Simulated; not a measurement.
# K2O4Cr2, r2SCAN +U: a self-consistent calculation at fixed positions

Program: an electronic-structure code (development build), plane waves with its own PAW datasets. The cell matches entry 1534559 of the Crystallography Open Database, at 1.042 times its volume per atom.

## Input

Lengths are in Å, energies in eV and positions fractional. Keys for the starting density, mixing and convergence are left out.

```yaml
crystal:
  lattice:
    - [1.54308202, -0.89090248, 12.09240954]
    - [-1.54308202, 0.89090248, 6.04620477]
    - [1.54308202, 2.67270744, 0.0]
  atoms:
    - { symbol: K, position: [0.0, 0.0, 0.0] }
    - { symbol: K, position: [0.5, 0.0, 0.5] }
    - { symbol: O, position: [0.2241, 0.2241, 0.0] }
    - { symbol: O, position: [0.7241, 0.2241, 0.5] }
    - { symbol: O, position: [0.2759, 0.7759, 0.5] }
    - { symbol: O, position: [0.7759, 0.7759, 0.0] }
    - { symbol: Cr, position: [0.0, 0.5, 0.5] }
    - { symbol: Cr, position: [0.5, 0.5, 0.0] }
kpoints:
  mp_grid: { grid: [4, 7, 6], shift: [0.5, 0.5, 0.0] }
magnetization:
  spin_polarized: true
scf:
  occupations: { method: gaussian, width: 0.0216 }
hamiltonian:
  pseudopotentials: { kind: paw }
  xc: r2scan
  hubbard: { projectors: atomic, sites: [{ species: Cr, l: d, u_eff: 4.97 }] }
basis:
  ecutwfc: 500
```

## Result

- Free energy: -12124.5379 eV per cell, -1515.5672 eV per atom (its zero depends on the PAW datasets)
- Energy extrapolated to zero smearing: -12124.5379 eV per cell
- Valence electrons: 70
- k-points at the start of the run: 84 (the crystal's symmetry wasn't imposed)
- Spin: collinear
- Total spin moment of the cell: about 6.0 μB

Electrons near each atom are the smooth valence density's integral over a sphere (radii in Å: K 1.40, O 0.95, Cr 1.40). The spheres may overlap, only waves up to 11 Å⁻¹ are summed, and the values aren't ionic charges. The spin moments are the program's own, from other spheres that don't overlap.

| Atom | Electrons | Spin moment, μB |
|---|---|---|
| K 1 | 7.96 | 0.00 |
| K 2 | 7.96 | 0.00 |
| O 3 | 5.74 | -0.10 |
| O 4 | 5.74 | -0.10 |
| O 5 | 5.74 | -0.10 |
| O 6 | 5.74 | -0.10 |
| Cr 7 | 13.59 | 2.67 |
| Cr 8 | 13.59 | 2.67 |

Long-wave Fourier components of the smooth valence density, as its integral over the cell times exp(-iG·r), in electrons:

| h k l | d, Å | Re | Im |
|---|---|---|---|
| 2 1 0 | 6.046 | -20.4 | 0.00 |
| 4 2 0 | 3.023 | 18.2 | 0.00 |
| 1 0 -1 | 2.644 | -5.39 | 0.00 |
| 0 1 0 | 2.644 | -5.39 | 0.00 |
| 1 0 1 | 2.644 | -5.39 | 0.00 |
| 1 1 1 | 2.564 | 9.82 | 0.00 |
| 1 1 -1 | 2.564 | 9.82 | 0.00 |
| 2 0 0 | 2.564 | 9.82 | 0.00 |
| 3 1 -1 | 2.303 | 34.3 | 0.00 |
| 2 2 0 | 2.303 | 34.3 | 0.00 |
| 3 1 1 | 2.303 | 34.3 | 0.00 |
| 3 2 1 | 2.152 | 2.05 | 0.00 |
| 3 2 -1 | 2.152 | 2.05 | 0.00 |
| 4 1 0 | 2.152 | 2.05 | 0.00 |

This state isn't known to be the ground state.
